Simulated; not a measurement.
# Ge2, PBE: a self-consistent calculation at fixed positions

Program: an electronic-structure code (development build), plane waves with its own PAW datasets. The cell is a known structure type with other elements put in, then strained and with its atoms displaced. It was generated, and needn't be a real material.

## Input

Lengths are in Å, energies in eV and positions fractional. Keys for the starting density, mixing and convergence are left out.

```yaml
crystal:
  lattice:
    - [3.325006, 0.061972, -0.013287]
    - [-1.608833, 2.864408, 0.014902]
    - [-0.021572, 0.015481, 5.291369]
  atoms:
    - { symbol: Ge, position: [0.409323, 0.69593, 0.226085] }
    - { symbol: Ge, position: [0.621388, 0.274164, 0.730705] }
kpoints:
  mp_grid: { grid: [6, 6, 4], shift: [0.0, 0.0, 0.5] }
magnetization:
  spin_polarized: false
scf:
  occupations: { method: fermi_dirac }
  lower_state_search: "off"
hamiltonian:
  pseudopotentials: { kind: paw }
  xc: pbe
basis:
  ecutwfc: 420
```

## Result

- Free energy: -8588.7995 eV per cell, -4294.3998 eV per atom (its zero depends on the PAW datasets)
- Energy extrapolated to zero smearing: -8588.7776 eV per cell
- Valence electrons: 28
- k-points at the start of the run: 72
- Spin: not polarised

Electrons near each atom are the smooth valence density's integral over a sphere (radii in Å: Ge 1.40). The spheres may overlap, only waves up to 11 Å⁻¹ are summed, and the values aren't ionic charges.

| Atom | Electrons |
|---|---|
| Ge 1 | 12.42 |
| Ge 2 | 12.42 |

Long-wave Fourier components of the smooth valence density, as its integral over the cell times exp(-iG·r), in electrons:

| h k l | d, Å | Re | Im |
|---|---|---|---|
| 0 0 1 | 5.291 | 0.35 | 0.05 |
| 1 0 0 | 2.929 | -14.8 | 1.43 |
| 0 1 0 | 2.894 | -4.55 | -0.43 |
| 1 -1 0 | 2.837 | -7.44 | 1.43 |
| 0 0 2 | 2.646 | -17.0 | -4.74 |
| 1 0 -1 | 2.567 | 10.3 | -2.43 |
| 1 0 1 | 2.558 | -10.9 | -0.43 |
| 0 1 1 | 2.545 | 16.3 | 3.81 |
| 0 1 -1 | 2.533 | -16.8 | 0.70 |
| 1 -1 -1 | 2.510 | -14.9 | 5.05 |
| 1 -1 1 | 2.490 | 15.4 | -0.84 |
| 1 0 -2 | 1.968 | 10.8 | -4.16 |
| 1 0 2 | 1.959 | 10.8 | 1.92 |
| 0 1 2 | 1.958 | 3.66 | 1.40 |

This state isn't known to be the ground state.
